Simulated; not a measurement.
# Ba2S5Ti2, a composed functional: a self-consistent calculation at fixed positions

Program: an electronic-structure code (development build), plane waves with its own PAW datasets. The cell is a crystal's, with a point defect. It was generated, and needn't be a real material.

## Input

Lengths are in Å, energies in eV and positions fractional. Keys for the starting density, mixing and convergence are left out.

```yaml
crystal:
  lattice:
    - [6.591458, 0.104257, -0.034285]
    - [-3.20544, 5.679258, -0.000822]
    - [-0.029314, -0.017736, 5.708078]
  atoms:
    - { symbol: Ba, position: [0.687176, 0.366537, 0.249129] }
    - { symbol: Ba, position: [0.344233, 0.690569, 0.731542] }
    - { symbol: S, position: [0.180608, 0.868916, 0.270567] }
    - { symbol: S, position: [0.335941, 0.167853, 0.728762] }
    - { symbol: S, position: [0.162416, 0.355879, 0.30828] }
    - { symbol: S, position: [0.792071, 0.162261, 0.755996] }
    - { symbol: S, position: [0.839957, 0.669288, 0.741439] }
    - { symbol: Ti, position: [0.992066, 0.01391, 0.50297] }
    - { symbol: Ti, position: [0.998904, 0.00738, 0.018062] }
kpoints:
  mp_grid: { grid: [2, 2, 2], shift: [0, 0, 0] }
magnetization:
  spin_polarized: false
scf:
  occupations: { method: fermi_dirac }
hamiltonian:
  pseudopotentials: { kind: paw }
  xc:
    exchange: pbe
    correlation: pbe
    exx: [{ coeff: 0.191, omega: 0.676 }, { coeff: 0.124 }]
total_charge: 2
basis:
  ecutwfc: 420
```

## Result

The hybrid ran on the mesh above. Its free energy and density were then corrected to a 3×3×3 mesh, by adding the change that a PBE run showed between the two meshes.

- Free energy: -21447.0577 eV per cell, -2383.0064 eV per atom (its zero depends on the PAW datasets)
- Valence electrons: 72
- k-points at the start of the run: 8
- Spin: not polarised

Electrons near each atom are the smooth valence density's integral over a sphere (radii in Å: Ba 1.40, S 1.32, Ti 1.40). The spheres may overlap, only waves up to 11 Å⁻¹ are summed, and the values aren't ionic charges.

| Atom | Electrons |
|---|---|
| Ba 1 | 7.26 |
| Ba 2 | 7.29 |
| S 3 | 5.37 |
| S 4 | 5.23 |
| S 5 | 5.34 |
| S 6 | 5.27 |
| S 7 | 5.29 |
| Ti 8 | 11.15 |
| Ti 9 | 10.75 |

Long-wave Fourier components of the smooth valence density, as its integral over the cell times exp(-iG·r), in electrons:

| h k l | d, Å | Re | Im |
|---|---|---|---|
| 1 0 0 | 5.791 | 19.6 | -2.83 |
| 0 1 0 | 5.729 | 15.6 | -4.47 |
| 0 0 1 | 5.708 | -3.94 | 4.41 |
| 1 -1 0 | 5.636 | 14.1 | -3.58 |
| 1 0 -1 | 4.090 | 0.70 | 6.44 |
| 0 1 -1 | 4.056 | 6.37 | -1.91 |
| 1 0 1 | 4.041 | -1.80 | -1.95 |
| 0 1 1 | 4.032 | -5.14 | 3.22 |
| 1 -1 -1 | 4.022 | 4.92 | -1.20 |
| 1 -1 1 | 3.999 | -5.79 | -1.56 |
| 1 1 0 | 3.350 | 20.1 | -2.45 |
| 2 -1 0 | 3.294 | 20.4 | 0.40 |
| 1 -2 0 | 3.260 | 13.8 | 1.90 |
| 1 1 -1 | 2.903 | 2.63 | 3.37 |

This state isn't known to be the ground state.
